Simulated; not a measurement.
# AlO3Fe, PBE0: a self-consistent calculation at fixed positions

Program: an electronic-structure code (development build), plane waves with its own PAW datasets. The cell is a known structure type with other elements put in, at an estimated volume. It was generated, and needn't be a real material.

## Input

Lengths are in Å, energies in eV and positions fractional. Keys for the starting density, mixing and convergence are left out.

```yaml
crystal:
  lattice:
    - [3.49337818, 0.0, 0.0]
    - [0.0, 3.49337818, 0.0]
    - [0.0, 0.0, 3.49337818]
  atoms:
    - { symbol: Al, position: [0.0, 0.0, 0.0] }
    - { symbol: O, position: [0.5, 0.5, 0.0] }
    - { symbol: O, position: [0.0, 0.5, 0.5] }
    - { symbol: O, position: [0.5, 0.0, 0.5] }
    - { symbol: Fe, position: [0.5, 0.5, 0.5], spin: 4.0 }
kpoints:
  mp_grid: { grid: [5, 5, 5], shift: [0, 0, 0] }
magnetization:
  spin_polarized: true
scf:
  occupations: { method: fermi_dirac }
hamiltonian:
  pseudopotentials: { kind: paw }
  xc: pbe0
basis:
  ecutwfc: 420
```

## Result

- Free energy: -6715.1546 eV per cell, -1343.0309 eV per atom (its zero depends on the PAW datasets)
- Energy extrapolated to zero smearing: -6715.1513 eV per cell
- Valence electrons: 37
- k-points at the start of the run: 10
- Spin: collinear
- Total spin moment of the cell: about 1.2 μB

Electrons near each atom are the smooth valence density's integral over a sphere (radii in Å: Al 1.40, O 0.95, Fe 1.40). The spheres may overlap, only waves up to 11 Å⁻¹ are summed, and the values aren't ionic charges. The spin moments are the program's own, from other spheres that don't overlap.

| Atom | Electrons | Spin moment, μB |
|---|---|---|
| Al 1 | 1.53 | 0.02 |
| O 2 | 5.91 | 0.02 |
| O 3 | 5.91 | 0.03 |
| O 4 | 5.91 | 0.03 |
| Fe 5 | 19.31 | 0.94 |

Long-wave Fourier components of the smooth valence density, as its integral over the cell times exp(-iG·r), in electrons:

| h k l | d, Å | Re | Im |
|---|---|---|---|
| 0 0 1 | 3.493 | -16.5 | 0.00 |
| 0 1 0 | 3.493 | -16.4 | 0.00 |
| 1 0 0 | 3.493 | -16.4 | 0.00 |
| 0 1 1 | 2.470 | 6.13 | 0.00 |
| 0 1 -1 | 2.470 | 6.03 | 0.00 |
| 1 0 1 | 2.470 | 6.03 | 0.00 |
| 1 0 -1 | 2.470 | 6.13 | 0.00 |
| 1 1 0 | 2.470 | 6.05 | 0.00 |
| 1 -1 0 | 2.470 | 6.12 | 0.00 |
| 1 1 1 | 2.017 | 0.70 | 0.00 |
| 1 1 -1 | 2.017 | 0.70 | 0.00 |
| 1 -1 1 | 2.017 | 0.71 | 0.00 |
| 1 -1 -1 | 2.017 | 0.64 | 0.00 |
| 0 0 2 | 1.747 | 14.5 | 0.00 |

This state isn't known to be the ground state. A hybrid can settle in a wrong state on a partly filled d or f shell, so these values are doubtful.
